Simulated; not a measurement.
# Y2K2S4, a composed functional: a self-consistent calculation at fixed positions

Program: an electronic-structure code (development build), plane waves with its own PAW datasets. The cell is strained, with displaced atoms. It was generated, and needn't be a real material.

## Input

Lengths are in Å, energies in eV and positions fractional. Keys for the starting density, mixing and convergence are left out.

```yaml
crystal:
  lattice:
    - [5.840132, 3.038262, -0.073382]
    - [-2.132512, 3.360079, -0.050581]
    - [1.926031, 0.894878, 7.169467]
  atoms:
    - { symbol: "Y", position: [0.000329, 0.497574, 0.502008] }
    - { symbol: "Y", position: [0.509332, 0.988653, 0.492668] }
    - { symbol: K, position: [0.999839, 0.00341, 0.007977] }
    - { symbol: K, position: [0.495614, 0.51215, 0.005449] }
    - { symbol: S, position: [0.269465, 0.497363, 0.699842] }
    - { symbol: S, position: [0.768237, 0.000497, 0.69772] }
    - { symbol: S, position: [0.232466, 0.992853, 0.302562] }
    - { symbol: S, position: [0.740805, 0.500704, 0.290559] }
kpoints:
  mp_grid: { grid: [3, 5, 3], shift: [0.5, 0.0, 0.0] }
magnetization:
  spin_polarized: false
scf:
  occupations: { method: fermi_dirac }
  lower_state_search: "off"
hamiltonian:
  pseudopotentials: { kind: paw }
  xc: { exchange: pbe, correlation: pbe }
basis:
  ecutwfc: 420
```

## Result

- Free energy: -14395.6943 eV per cell, -1799.4618 eV per atom (its zero depends on the PAW datasets)
- Energy extrapolated to zero smearing: -14395.6943 eV per cell
- Valence electrons: 64
- k-points at the start of the run: 23
- Spin: not polarised

Electrons near each atom are the smooth valence density's integral over a sphere (radii in Å: Y 1.40, K 1.40, S 1.32). The spheres may overlap, only waves up to 11 Å⁻¹ are summed, and the values aren't ionic charges.

| Atom | Electrons |
|---|---|
| Y 1 | 8.98 |
| Y 2 | 8.97 |
| K 3 | 7.89 |
| K 4 | 7.89 |
| S 5 | 5.46 |
| S 6 | 5.48 |
| S 7 | 5.49 |
| S 8 | 5.48 |

Long-wave Fourier components of the smooth valence density, as the integral over the cell of the density times exp(-iG·r), in electrons:

| h k l | d, Å | Re | Im |
|---|---|---|---|
| 0 0 1 | 7.191 | -9.38 | -1.05 |
| 1 0 0 | 6.316 | 0.25 | 0.31 |
| 1 0 1 | 5.546 | 0.04 | -0.28 |
| 1 0 -1 | 4.214 | -0.24 | -0.42 |
| 0 1 0 | 3.964 | 0.00 | 0.85 |
| 0 0 2 | 3.595 | 12.6 | -0.91 |
| 1 0 2 | 3.566 | 0.40 | -0.81 |
| 0 1 -1 | 3.512 | -0.52 | 0.32 |
| 1 -1 0 | 3.477 | 0.52 | 1.57 |
| 0 1 1 | 3.433 | 0.00 | -0.45 |
| 1 -1 1 | 3.366 | 10.2 | -0.24 |
| 1 1 0 | 3.249 | 0.83 | -0.53 |
| 2 0 1 | 3.230 | 0.83 | 0.34 |
| 2 0 0 | 3.158 | 10.1 | 0.03 |

This state isn't known to be the ground state.
